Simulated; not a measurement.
# Pr2Mn2Si2, PBE: a self-consistent calculation at fixed positions

Program: an electronic-structure code (development build), plane waves with its own PAW datasets. The cell is a known structure type with other elements put in, then strained and with its atoms displaced. It was generated, and needn't be a real material.

## Input

Lengths are in Å, energies in eV and positions fractional. Keys for the starting density, mixing and convergence are left out.

```yaml
crystal:
  lattice:
    - [3.996966, -0.032075, 0.058512]
    - [-0.032075, 4.059399, -0.032728]
    - [0.10432, -0.05835, 7.109222]
  atoms:
    - { symbol: Pr, position: [0.168758, 0.228748, 0.662734] }
    - { symbol: Pr, position: [0.780392, 0.721903, 0.341866] }
    - { symbol: Mn, position: [0.753522, 0.259664, 0.962186] }
    - { symbol: Mn, position: [0.251238, 0.713747, 0.983803] }
    - { symbol: Si, position: [0.206515, 0.203992, 0.243525] }
    - { symbol: Si, position: [0.745984, 0.729109, 0.783029] }
kpoints:
  mp_grid: { grid: [5, 5, 3], shift: [0.0, 0.5, 0.0] }
magnetization:
  spin_polarized: true
scf:
  occupations: { method: fermi_dirac }
hamiltonian:
  pseudopotentials: { kind: paw }
  xc: pbe
basis:
  ecutwfc: 420
```

## Result

- Free energy: -22939.8445 eV per cell, -3823.3074 eV per atom (its zero depends on the PAW datasets)
- Energy extrapolated to zero smearing: -22939.5946 eV per cell
- Valence electrons: 64
- k-points at the start of the run: 38
- Spin: collinear
- Total spin moment of the cell: about 0.2 μB

Electrons near each atom are the smooth valence density's integral over a sphere (radii in Å: Pr 1.40, Mn 1.40, Si 1.40). The spheres may overlap, only waves up to 11 Å⁻¹ are summed, and the values aren't ionic charges. The spin moments are the program's own, from other spheres that don't overlap.

| Atom | Electrons | Spin moment, μB |
|---|---|---|
| Pr 1 | 10.66 | -1.92 |
| Pr 2 | 10.58 | -1.96 |
| Mn 3 | 14.59 | 2.10 |
| Mn 4 | 14.46 | 2.51 |
| Si 5 | 3.42 | -0.05 |
| Si 6 | 3.77 | -0.05 |

Long-wave Fourier components of the smooth valence density, as its integral over the cell times exp(-iG·r), in electrons:

| h k l | d, Å | Re | Im |
|---|---|---|---|
| 0 0 1 | 7.106 | 16.5 | 4.81 |
| 0 1 0 | 4.059 | -3.51 | -0.32 |
| 1 0 0 | 3.995 | 6.11 | 0.95 |
| 0 0 2 | 3.553 | 12.0 | 8.37 |
| 0 1 -1 | 3.549 | -13.1 | -0.56 |
| 1 0 1 | 3.527 | 3.76 | 0.81 |
| 0 1 1 | 3.500 | 6.80 | 0.79 |
| 1 0 -1 | 3.440 | -8.22 | -1.86 |
| 1 -1 0 | 2.870 | -8.27 | 1.91 |
| 1 1 0 | 2.825 | 8.90 | -2.31 |
| 0 1 -2 | 2.695 | 3.41 | 3.04 |
| 1 0 2 | 2.694 | -12.3 | -2.02 |
| 1 -1 1 | 2.691 | -26.2 | -1.30 |
| 0 1 2 | 2.653 | -8.67 | -1.13 |

A later search on this cell and these settings reached a state 9.6 meV per atom lower, so the state above isn't the ground state. An open f shell has many self-consistent states, and a run often ends in a higher one.
